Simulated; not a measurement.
# V2P2, PBE +U: a self-consistent calculation at fixed positions

Program: an electronic-structure code (development build), plane waves with its own PAW datasets. The cell is a known structure type with other elements put in, at an estimated volume. It was generated, and needn't be a real material.

## Input

Lengths are in Å, energies in eV and positions fractional. Keys for the starting density, mixing and convergence are left out.

```yaml
crystal:
  lattice:
    - [5.17814325, 2.58907162, 2.58907162]
    - [2.58907162, 5.17814325, 2.58907162]
    - [2.58907162, 2.58907162, 5.17814325]
  atoms:
    - { symbol: V, position: [0.0, 0.0, 0.0], spin: 2.0 }
    - { symbol: V, position: [0.5, 0.5, 0.5], spin: -2.0 }
    - { symbol: P, position: [0.25, 0.25, 0.25] }
    - { symbol: P, position: [0.75, 0.75, 0.75] }
kpoints:
  mp_grid: { grid: [6, 6, 6], shift: [0.0, 0.0, 0.0] }
magnetization:
  spin_polarized: true
scf:
  occupations: { method: fermi_dirac }
hamiltonian:
  pseudopotentials: { kind: paw }
  xc: pbe
  hubbard:
    projectors: all-electron-ortho-atomic
    sites: [{ species: V, l: d, u_eff: 2.36 }]
basis:
  ecutwfc: 420
```

## Result

- Free energy: -7333.7202 eV per cell, -1833.4300 eV per atom (its zero depends on the PAW datasets)
- Energy extrapolated to zero smearing: -7333.6993 eV per cell
- Valence electrons: 36
- k-points at the start of the run: 112 (the crystal's symmetry wasn't imposed)
- Spin: collinear
- Total spin moment of the cell: about 0.0 μB

Electrons near each atom are the smooth valence density's integral over a sphere (radii in Å: V 1.40, P 1.39). The spheres may overlap, only waves up to 11 Å⁻¹ are summed, and the values aren't ionic charges. The spin moments are the program's own, from other spheres that don't overlap.

| Atom | Electrons | Spin moment, μB |
|---|---|---|
| V 1 | 11.93 | 2.04 |
| V 2 | 11.93 | -2.04 |
| P 3 | 4.62 | 0.00 |
| P 4 | 4.62 | 0.00 |

Long-wave Fourier components of the smooth valence density, as the integral over the cell of the density times exp(-iG·r), in electrons:

| h k l | d, Å | Re | Im |
|---|---|---|---|
| 0 1 1 | 2.990 | 13.0 | 0.00 |
| 1 0 1 | 2.990 | 13.0 | 0.00 |
| 1 1 0 | 2.990 | 13.0 | 0.00 |
| 2 2 2 | 2.990 | 13.0 | 0.00 |
| 1 1 2 | 2.589 | 17.2 | 0.00 |
| 1 2 1 | 2.589 | 17.2 | 0.00 |
| 2 1 1 | 2.589 | 17.0 | 0.00 |
| 0 1 -1 | 1.831 | 10.5 | 0.00 |
| 1 0 -1 | 1.831 | 10.6 | 0.00 |
| 1 -1 0 | 1.831 | 10.6 | 0.00 |
| 2 3 3 | 1.831 | 10.5 | 0.00 |
| 3 2 3 | 1.831 | 10.4 | 0.00 |
| 3 3 2 | 1.831 | 10.4 | 0.00 |
| 0 0 2 | 1.561 | 8.63 | 0.00 |

This state isn't known to be the ground state.
